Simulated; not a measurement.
# EuO2, r2SCAN with spin-orbit coupling: a self-consistent calculation at fixed positions

Program: an electronic-structure code (development build), plane waves with its own PAW datasets. The cell is a crystal's, with a point defect. It was generated, and needn't be a real material.

## Input

Lengths are in Å, energies in eV and positions fractional. Keys for the starting density, mixing and convergence are left out.

```yaml
crystal:
  lattice:
    - [3.566688, -0.059279, 0.077157]
    - [-1.659836, 0.923397, 6.472461]
    - [1.834681, -3.063278, 0.094391]
  atoms:
    - { symbol: Eu, position: [0.484264, 0.49987, 0.493804], spin: 7, spin_axis: [0.24789, -0.9297, -0.2724] }
    - { symbol: O, position: [0.230009, 0.644941, 0.247035] }
    - { symbol: O, position: [0.748851, 0.345259, 0.793364] }
kpoints:
  mp_grid: { grid: [6, 3, 6], shift: [0.5, 0.0, 0.5] }
magnetization:
  noncollinear: true
  spin_orbit: true
scf:
  occupations: { method: fermi_dirac }
hamiltonian:
  pseudopotentials: { kind: paw_fr }
  xc: r2scan
basis:
  ecutwfc: 500
```

## Result

- Free energy: -9900.4899 eV per cell, -3300.1633 eV per atom (its zero depends on the PAW datasets)
- Energy extrapolated to zero smearing: -9900.4559 eV per cell
- Valence electrons: 29
- k-points at the start of the run: 108
- Spin: spinor wavefunctions
- Total spin moment of the cell: about (1.2, -4.6, -1.4) μB

Electrons near each atom are the smooth valence density's integral over a sphere (radii in Å: Eu 1.40, O 0.95). The spheres may overlap, only waves up to 11 Å⁻¹ are summed, and the values aren't ionic charges. The spin moments are the program's own, under a smooth weight round each atom that overlaps its neighbours', so an atom can show some of a neighbour's spin and they needn't add up to the total.

| Atom | Electrons | Spin moment (x, y, z), μB |
|---|---|---|
| Eu 1 | 14.97 | 1.40, -5.24, -1.54 |
| O 2 | 5.65 | -0.06, 0.21, 0.06 |
| O 3 | 5.60 | -0.08, 0.32, 0.09 |

Long-wave Fourier components of the smooth valence density, as its integral over the cell times exp(-iG·r), in electrons:

| h k l | d, Å | Re | Im |
|---|---|---|---|
| 0 1 0 | 6.522 | -21.2 | -0.23 |
| 0 2 0 | 3.261 | 7.51 | -0.17 |
| 1 -1 1 | 3.051 | -5.79 | -1.65 |
| 1 0 1 | 3.017 | 0.57 | 1.86 |
| 0 0 1 | 3.011 | -8.25 | -0.54 |
| 1 0 0 | 3.002 | -8.97 | -0.92 |
| 1 -1 0 | 2.879 | 1.75 | 0.64 |
| 0 1 -1 | 2.867 | 1.49 | -1.58 |
| 0 1 1 | 2.618 | 14.2 | -0.24 |
| 1 1 0 | 2.597 | 14.5 | 1.43 |
| 1 -2 1 | 2.565 | 12.1 | 0.60 |
| 1 1 1 | 2.506 | -2.14 | -1.29 |
| 1 -2 0 | 2.374 | -0.55 | -0.69 |
| 0 2 -1 | 2.356 | -0.93 | 1.51 |

This state isn't known to be the ground state.
